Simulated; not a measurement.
# B, PBE: a self-consistent calculation at fixed positions

Program: an electronic-structure code (development build), plane waves with its own PAW datasets. The system is an isolated atom, molecule or cluster in a periodic box.

## Input

Lengths are in Å, energies in eV and positions fractional. Keys for the starting density, mixing and convergence are left out.

```yaml
crystal:
  lattice:
    - [8.097091, 0.0, 0.0]
    - [0.0, 8.097091, 0.0]
    - [0.0, 0.0, 8.097091]
  atoms:
    - { symbol: B, position: [0.5, 0.5, 0.5], spin: 1.0 }
kpoints:
  mp_grid: { grid: [1, 1, 1], shift: [0.0, 0.0, 0.0] }
magnetization:
  spin_polarized: true
scf:
  occupations: { method: fermi_dirac }
hamiltonian:
  pseudopotentials: { kind: paw }
  xc: pbe
basis:
  ecutwfc: 420
```

## Result

- Free energy: -149.6846 eV per cell, -149.6846 eV per atom (its zero depends on the PAW datasets)
- Energy extrapolated to zero smearing: -149.6380 eV per cell
- Valence electrons: 3
- k-points at the start of the run: 1 (the crystal's symmetry wasn't imposed)
- Spin: collinear
- Total spin moment of the cell: about 1.0 μB

Electrons near each atom are the smooth valence density's integral over a sphere (radii in Å: B 1.15). The spheres may overlap, only waves up to 11 Å⁻¹ are summed, and the values aren't ionic charges. The spin moments are the program's own, from other spheres that don't overlap.

| Atom | Electrons | Spin moment, μB |
|---|---|---|
| B 1 | 1.89 | 0.99 |

Long-wave Fourier components of the smooth valence density, as its integral over the cell times exp(-iG·r), in electrons:

| h k l | d, Å | Re | Im |
|---|---|---|---|
| 0 0 1 | 8.097 | -2.61 | 0.00 |
| 0 1 0 | 8.097 | -2.59 | 0.00 |
| 1 0 0 | 8.097 | -2.60 | 0.00 |
| 0 1 1 | 5.726 | 2.19 | 0.00 |
| 0 1 -1 | 5.726 | 2.34 | 0.00 |
| 1 0 1 | 5.726 | 2.20 | 0.00 |
| 1 0 -1 | 5.726 | 2.34 | 0.00 |
| 1 1 0 | 5.726 | 2.18 | 0.00 |
| 1 -1 0 | 5.726 | 2.34 | 0.00 |
| 1 1 1 | 4.675 | -1.79 | 0.00 |
| 1 1 -1 | 4.675 | -2.04 | 0.00 |
| 1 -1 1 | 4.675 | -2.06 | 0.00 |
| 1 -1 -1 | 4.675 | -2.05 | 0.00 |
| 0 0 2 | 4.048 | 1.76 | 0.00 |

This state isn't known to be the ground state.
